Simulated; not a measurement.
# O8B4Li4, PBE: a self-consistent calculation at fixed positions

Program: an electronic-structure code (development build), plane waves with its own PAW datasets. The cell is strained, with displaced atoms. It was generated, and needn't be a real material.

## Input

Lengths are in Å, energies in eV and positions fractional. Keys for the starting density, mixing and convergence are left out.

```yaml
crystal:
  lattice:
    - [5.79446, 0.018635, 0.046228]
    - [0.013879, 4.355808, -0.041786]
    - [-2.671046, -0.064855, 5.818674]
  atoms:
    - { symbol: O, position: [0.100011, 0.346229, 0.264578] }
    - { symbol: O, position: [0.895143, 0.884347, 0.233322] }
    - { symbol: O, position: [0.912805, 0.637229, 0.727819] }
    - { symbol: O, position: [0.051243, 0.148799, 0.76046] }
    - { symbol: B, position: [0.111447, 0.693489, 0.24962] }
    - { symbol: B, position: [0.88497, 0.18049, 0.232255] }
    - { symbol: B, position: [0.887665, 0.330681, 0.735362] }
    - { symbol: B, position: [0.128561, 0.822428, 0.778582] }
    - { symbol: O, position: [0.358821, 0.78319, 0.3048] }
    - { symbol: O, position: [0.654475, 0.295749, 0.196018] }
    - { symbol: O, position: [0.641141, 0.234828, 0.692904] }
    - { symbol: O, position: [0.356324, 0.711632, 0.83367] }
    - { symbol: Li, position: [0.427105, 0.203556, 0.340445] }
    - { symbol: Li, position: [0.581434, 0.719635, 0.159089] }
    - { symbol: Li, position: [0.550988, 0.782581, 0.643742] }
    - { symbol: Li, position: [0.416704, 0.276471, 0.8497] }
kpoints:
  mp_grid: { grid: [4, 4, 3], shift: [0.0, 0.5, 0.5] }
magnetization:
  spin_polarized: false
scf:
  occupations: { method: fermi_dirac }
  lower_state_search: "off"
hamiltonian:
  pseudopotentials: { kind: paw }
  xc: pbe
basis:
  ecutwfc: 420
```

## Result

- Free energy: -5997.7896 eV per cell, -374.8619 eV per atom (its zero depends on the PAW datasets)
- Energy extrapolated to zero smearing: -5997.7896 eV per cell
- Valence electrons: 72
- k-points at the start of the run: 24
- Spin: not polarised

Electrons near each atom are the smooth valence density's integral over a sphere (radii in Å: O 0.95, B 1.15, Li 1.40). The spheres may overlap, only waves up to 11 Å⁻¹ are summed, and the values aren't ionic charges.

| Atom | Electrons |
|---|---|
| O 1 | 5.96 |
| O 2 | 6.08 |
| O 3 | 6.07 |
| O 4 | 6.18 |
| B 5 | 4.41 |
| B 6 | 5.81 |
| B 7 | 6.29 |
| B 8 | 5.09 |
| O 9 | 5.87 |
| O 10 | 5.91 |
| O 11 | 5.86 |
| O 12 | 5.93 |
| Li 13 | 3.93 |
| Li 14 | 4.16 |
| Li 15 | 3.40 |
| Li 16 | 3.54 |

Long-wave Fourier components of the smooth valence density, as the integral over the cell of the density times exp(-iG·r), in electrons:

| h k l | d, Å | Re | Im |
|---|---|---|---|
| 0 0 1 | 5.839 | 0.84 | -0.72 |
| 1 0 0 | 5.285 | 2.47 | 1.18 |
| 1 0 -1 | 5.092 | 0.27 | -1.88 |
| 0 1 0 | 4.355 | -0.23 | -1.14 |
| 0 1 -1 | 3.524 | -1.16 | 2.48 |
| 0 1 1 | 3.459 | -0.86 | -0.87 |
| 1 -1 0 | 3.365 | -6.60 | 1.96 |
| 1 1 0 | 3.358 | 8.43 | -1.32 |
| 1 1 -1 | 3.334 | 0.14 | -0.42 |
| 1 0 1 | 3.302 | -0.55 | 0.37 |
| 1 -1 -1 | 3.286 | -2.40 | 2.38 |
| 1 0 -2 | 3.162 | -24.9 | -0.69 |
| 0 0 2 | 2.920 | -37.1 | 0.12 |
| 2 0 -1 | 2.894 | 0.14 | -2.97 |

This state isn't known to be the ground state.
